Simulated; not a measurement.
# Mo4S8Ga, a composed functional: a self-consistent calculation at fixed positions

Program: an electronic-structure code (development build), plane waves with its own PAW datasets. The cell matches entry 1008242 of the Crystallography Open Database, at 1.042 times its volume per atom.

## Input

Lengths are in Å, energies in eV and positions fractional. Keys for the starting density, mixing and convergence are left out.

```yaml
crystal:
  lattice:
    - [0.0, 4.937728, 4.937728]
    - [4.937728, 0.0, 4.937728]
    - [4.937728, 4.937728, 0.0]
  atoms:
    - { symbol: Mo, position: [0.3974, 0.3974, 0.3974] }
    - { symbol: Mo, position: [0.8078, 0.3974, 0.3974] }
    - { symbol: Mo, position: [0.3974, 0.3974, 0.8078] }
    - { symbol: Mo, position: [0.3974, 0.8078, 0.3974] }
    - { symbol: S, position: [0.6343, 0.6343, 0.6343] }
    - { symbol: S, position: [0.0971, 0.6343, 0.6343] }
    - { symbol: S, position: [0.6343, 0.6343, 0.0971] }
    - { symbol: S, position: [0.6343, 0.0971, 0.6343] }
    - { symbol: S, position: [0.135, 0.135, 0.135] }
    - { symbol: S, position: [0.595, 0.135, 0.135] }
    - { symbol: S, position: [0.135, 0.135, 0.595] }
    - { symbol: S, position: [0.135, 0.595, 0.135] }
    - { symbol: Ga, position: [0.0, 0.0, 0.0] }
kpoints:
  mp_grid: { grid: [3, 3, 3], shift: [0.0, 0.0, 0.0] }
magnetization:
  spin_polarized: false
scf:
  occupations: { method: methfessel_paxton, width: 0.0313 }
  lower_state_search: "off"
hamiltonian:
  pseudopotentials: { kind: paw }
  xc: { exchange: r2scan, correlation: pbesol }
basis:
  ecutwfc: 500
```

## Result

- Free energy: -30975.6837 eV per cell, -2382.7449 eV per atom (its zero depends on the PAW datasets)
- Energy extrapolated to zero smearing: -30975.6819 eV per cell
- Valence electrons: 117
- k-points at the start of the run: 4
- Spin: not polarised

Electrons near each atom are the smooth valence density's integral over a sphere (radii in Å: Mo 1.40, S 1.32, Ga 1.40). The spheres may overlap, only waves up to 11 Å⁻¹ are summed, and the values aren't ionic charges.

| Atom | Electrons |
|---|---|
| Mo 1 | 12.75 |
| Mo 2 | 12.75 |
| Mo 3 | 12.75 |
| Mo 4 | 12.75 |
| S 5 | 5.54 |
| S 6 | 5.54 |
| S 7 | 5.54 |
| S 8 | 5.54 |
| S 9 | 5.46 |
| S 10 | 5.46 |
| S 11 | 5.46 |
| S 12 | 5.46 |
| Ga 13 | 12.19 |

Long-wave Fourier components of the smooth valence density, as its integral over the cell times exp(-iG·r), in electrons:

| h k l | d, Å | Re | Im |
|---|---|---|---|
| 0 0 1 | 5.702 | -12.4 | -10.1 |
| 0 1 0 | 5.702 | -12.4 | -10.1 |
| 1 0 0 | 5.702 | -12.4 | -10.1 |
| 1 1 1 | 5.702 | -12.4 | 10.1 |
| 0 1 1 | 4.938 | 19.0 | 0.00 |
| 1 0 1 | 4.938 | 19.0 | 0.00 |
| 1 1 0 | 4.938 | 19.0 | 0.00 |
| 0 1 -1 | 3.491 | 12.8 | 0.00 |
| 1 0 -1 | 3.491 | 12.8 | 0.00 |
| 1 1 2 | 3.491 | 12.8 | 0.00 |
| 1 2 1 | 3.491 | 12.8 | 0.00 |
| 1 -1 0 | 3.491 | 12.8 | 0.00 |
| 2 1 1 | 3.491 | 12.8 | 0.00 |
| 1 1 -1 | 2.978 | 15.8 | 10.3 |

This state isn't known to be the ground state.
